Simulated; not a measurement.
# S4N8Eu4, PBEsol: a self-consistent calculation at fixed positions

Program: an electronic-structure code (development build), plane waves with its own PAW datasets. The cell is a known structure type with other elements put in, at an estimated volume. It was generated, and needn't be a real material.

## Input

Lengths are in Å, energies in eV and positions fractional. Keys for the starting density, mixing and convergence are left out.

```yaml
crystal:
  lattice:
    - [8.644532, 0.0, 0.0]
    - [0.0, 5.399178, 0.0]
    - [0.0, 0.0, 6.968253]
  atoms:
    - { symbol: S, position: [0.444, 0.75, 0.195] }
    - { symbol: S, position: [0.056, 0.25, 0.695] }
    - { symbol: S, position: [0.944, 0.75, 0.305] }
    - { symbol: S, position: [0.556, 0.25, 0.805] }
    - { symbol: "N", position: [0.318, 0.75, 0.039] }
    - { symbol: "N", position: [0.182, 0.25, 0.539] }
    - { symbol: "N", position: [0.818, 0.75, 0.461] }
    - { symbol: "N", position: [0.682, 0.25, 0.961] }
    - { symbol: "N", position: [0.089, 0.75, 0.403] }
    - { symbol: "N", position: [0.411, 0.25, 0.903] }
    - { symbol: "N", position: [0.589, 0.75, 0.097] }
    - { symbol: "N", position: [0.911, 0.25, 0.597] }
    - { symbol: Eu, position: [0.179, 0.25, 0.157] }
    - { symbol: Eu, position: [0.321, 0.75, 0.657] }
    - { symbol: Eu, position: [0.679, 0.25, 0.343] }
    - { symbol: Eu, position: [0.821, 0.75, 0.843] }
kpoints:
  mp_grid: { grid: [2, 4, 3], shift: [0.0, 0.0, 0.5] }
magnetization:
  spin_polarized: false
scf:
  occupations: { method: fermi_dirac }
  lower_state_search: "off"
hamiltonian:
  pseudopotentials: { kind: paw }
  xc: pbesol
basis:
  ecutwfc: 420
```

## Result

- Free energy: -41196.2434 eV per cell, -2574.7652 eV per atom (its zero depends on the PAW datasets)
- Energy extrapolated to zero smearing: -41194.3959 eV per cell
- Valence electrons: 132
- k-points at the start of the run: 12
- Spin: not polarised

Electrons near each atom are the smooth valence density's integral over a sphere (radii in Å: S 1.32, N 1.02, Eu 1.40). The spheres may overlap, only waves up to 11 Å⁻¹ are summed, and the values aren't ionic charges.

| Atom | Electrons |
|---|---|
| S 1 | 7.26 |
| S 2 | 7.26 |
| S 3 | 7.26 |
| S 4 | 7.26 |
| N 5 | 5.00 |
| N 6 | 5.00 |
| N 7 | 5.00 |
| N 8 | 5.00 |
| N 9 | 5.19 |
| N 10 | 5.19 |
| N 11 | 5.19 |
| N 12 | 5.19 |
| Eu 13 | 14.57 |
| Eu 14 | 14.57 |
| Eu 15 | 14.57 |
| Eu 16 | 14.57 |

Long-wave Fourier components of the smooth valence density, as its integral over the cell times exp(-iG·r), in electrons:

| h k l | d, Å | Re | Im |
|---|---|---|---|
| 1 0 1 | 5.425 | -12.8 | 0.00 |
| 1 0 -1 | 5.425 | -12.8 | 0.00 |
| 2 0 0 | 4.322 | -23.7 | 0.00 |
| 0 1 1 | 4.268 | -12.5 | 0.00 |
| 0 1 -1 | 4.268 | 12.5 | 0.00 |
| 1 1 1 | 3.827 | -14.1 | 0.00 |
| 1 1 -1 | 3.827 | -14.1 | 0.00 |
| 1 -1 1 | 3.827 | 14.1 | 0.00 |
| 1 -1 -1 | 3.827 | 14.1 | 0.00 |
| 2 0 1 | 3.673 | -26.8 | 0.00 |
| 2 0 -1 | 3.673 | 26.8 | 0.00 |
| 0 0 2 | 3.484 | -7.39 | 0.00 |
| 2 1 0 | 3.374 | -38.3 | 0.00 |
| 2 -1 0 | 3.374 | 38.3 | 0.00 |

This state isn't known to be the ground state.
